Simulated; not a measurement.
# Mg2Ti2O6, PBE: a self-consistent calculation at fixed positions

Program: an electronic-structure code (development build), plane waves with its own PAW datasets. The cell is disordered. It was generated, and needn't be a real material.

## Input

Lengths are in Å, energies in eV and positions fractional. Keys for the starting density, mixing and convergence are left out.

```yaml
crystal:
  lattice:
    - [4.572133, -0.071399, 0.517525]
    - [-0.673222, 4.561054, 0.668313]
    - [-0.002743, 0.244459, 5.133846]
  atoms:
    - { symbol: Mg, position: [0.989938, 0.150901, 0.118053] }
    - { symbol: Mg, position: [0.688902, 0.00633, 0.589274] }
    - { symbol: Ti, position: [0.449773, 0.43983, 0.750308] }
    - { symbol: Ti, position: [0.306259, 0.692824, 0.200542] }
    - { symbol: O, position: [0.751671, 0.576152, 0.041231] }
    - { symbol: O, position: [0.526437, 0.171087, 0.144593] }
    - { symbol: O, position: [0.997862, 0.71212, 0.567173] }
    - { symbol: O, position: [0.033347, 0.364924, 0.567097] }
    - { symbol: O, position: [0.767468, 0.71714, 0.319018] }
    - { symbol: O, position: [0.232811, 0.101461, 0.5218] }
kpoints:
  mp_grid: { grid: [4, 4, 4], shift: [0.0, 0.0, 0.0] }
magnetization:
  spin_polarized: false
scf:
  occupations: { method: fermi_dirac }
  lower_state_search: "off"
hamiltonian:
  pseudopotentials: { kind: paw }
  xc: pbe
basis:
  ecutwfc: 420
```

## Result

- Free energy: -12238.8400 eV per cell, -1223.8840 eV per atom (its zero depends on the PAW datasets)
- Energy extrapolated to zero smearing: -12238.7380 eV per cell
- Valence electrons: 80
- k-points at the start of the run: 36
- Spin: not polarised

Electrons near each atom are the smooth valence density's integral over a sphere (radii in Å: Mg 1.40, Ti 1.40, O 0.95). The spheres may overlap, only waves up to 11 Å⁻¹ are summed, and the values aren't ionic charges.

| Atom | Electrons |
|---|---|
| Mg 1 | 9.21 |
| Mg 2 | 9.36 |
| Ti 3 | 10.90 |
| Ti 4 | 10.81 |
| O 5 | 5.54 |
| O 6 | 5.57 |
| O 7 | 5.59 |
| O 8 | 5.64 |
| O 9 | 5.62 |
| O 10 | 5.58 |

Long-wave Fourier components of the smooth valence density, as the integral over the cell of the density times exp(-iG·r), in electrons:

| h k l | d, Å | Re | Im |
|---|---|---|---|
| 0 0 1 | 4.995 | -6.62 | -6.05 |
| 0 1 0 | 4.509 | -2.49 | -0.81 |
| 1 0 0 | 4.509 | -0.70 | 1.51 |
| 0 1 1 | 3.761 | 1.29 | -7.66 |
| 1 0 1 | 3.612 | -6.08 | -3.71 |
| 1 -1 0 | 3.495 | 6.36 | 4.41 |
| 1 0 -1 | 3.133 | -3.91 | 4.75 |
| 0 1 -1 | 3.045 | -12.6 | 1.96 |
| 1 1 0 | 2.950 | 0.19 | 3.66 |
| 1 -1 -1 | 2.936 | 0.65 | -6.51 |
| 1 1 1 | 2.842 | 2.65 | -10.2 |
| 1 -1 1 | 2.796 | 3.12 | 3.85 |
| 0 0 2 | 2.497 | 0.80 | -25.2 |
| 0 1 2 | 2.409 | 0.71 | -12.0 |

This state isn't known to be the ground state.
